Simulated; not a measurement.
# O2MnLi, PBE with spin-orbit coupling: a self-consistent calculation at fixed positions

Program: an electronic-structure code (development build), plane waves with its own PAW datasets. The cell is a known structure type with other elements put in, at an estimated volume. It was generated, and needn't be a real material.

## Input

Lengths are in Å, energies in eV and positions fractional. Keys for the starting density, mixing and convergence are left out.

```yaml
crystal:
  lattice:
    - [2.843401, 0.0, 0.0]
    - [-1.421701, 2.462458, 0.0]
    - [-1.421701, 0.820819, 4.709539]
  atoms:
    - { symbol: O, position: [0.2417, 0.7583, 0.7251] }
    - { symbol: O, position: [0.7583, 0.2417, 0.2749] }
    - { symbol: Mn, position: [0.5, 0.5, 0.5], spin: 4.5, spin_axis: [-0.75708, 0.26296, 0.59806] }
    - { symbol: Li, position: [0.0, 0.0, 0.0] }
kpoints:
  mp_grid: { grid: [7, 7, 4], shift: [0.0, 0.0, 0.0] }
magnetization:
  noncollinear: true
  spin_orbit: true
scf:
  occupations: { method: fermi_dirac, width: 0.0413 }
hamiltonian:
  pseudopotentials: { kind: paw_fr }
  xc: pbe
basis:
  ecutwfc: 420
```

## Result

- Free energy: -5240.8230 eV per cell, -1310.2058 eV per atom (its zero depends on the PAW datasets)
- Energy extrapolated to zero smearing: -5240.8181 eV per cell
- Valence electrons: 30
- k-points at the start of the run: 99
- Spin: spinor wavefunctions
- Total spin moment of the cell: about (-1.9, 0.6, 0.0) μB

Electrons near each atom are the smooth valence density's integral over a sphere (radii in Å: O 0.95, Mn 1.40, Li 1.40). The spheres may overlap, only waves up to 11 Å⁻¹ are summed, and the values aren't ionic charges. The spin moments are the program's own, under a smooth weight round each atom that overlaps its neighbours', so an atom can show some of a neighbour's spin and they needn't add up to the total.

| Atom | Electrons | Spin moment (x, y, z), μB |
|---|---|---|
| O 1 | 5.77 | -0.27, 0.08, 0.00 |
| O 2 | 5.77 | -0.27, 0.08, 0.00 |
| Mn 3 | 15.66 | -1.74, 0.50, 0.02 |
| Li 4 | 3.48 | -0.01, 0.00, 0.00 |

Long-wave Fourier components of the smooth valence density, as its integral over the cell times exp(-iG·r), in electrons:

| h k l | d, Å | Re | Im |
|---|---|---|---|
| 0 0 1 | 4.710 | -11.9 | 0.00 |
| 0 1 0 | 2.426 | -6.88 | 0.00 |
| 1 -1 -1 | 2.426 | -6.88 | 0.00 |
| 1 0 0 | 2.426 | -6.88 | 0.00 |
| 0 0 2 | 2.355 | 3.35 | 0.00 |
| 0 1 1 | 2.325 | 3.04 | 0.00 |
| 1 -1 0 | 2.325 | 3.04 | 0.00 |
| 1 0 -1 | 2.325 | 3.04 | 0.00 |
| 0 1 -1 | 2.020 | 15.1 | 0.00 |
| 1 -1 -2 | 2.020 | 15.1 | 0.00 |
| 1 0 1 | 2.020 | 15.1 | 0.00 |
| 0 1 2 | 1.857 | -4.14 | 0.00 |
| 1 -1 1 | 1.857 | -4.14 | 0.00 |
| 1 0 -2 | 1.857 | -4.14 | 0.00 |

This state isn't known to be the ground state.
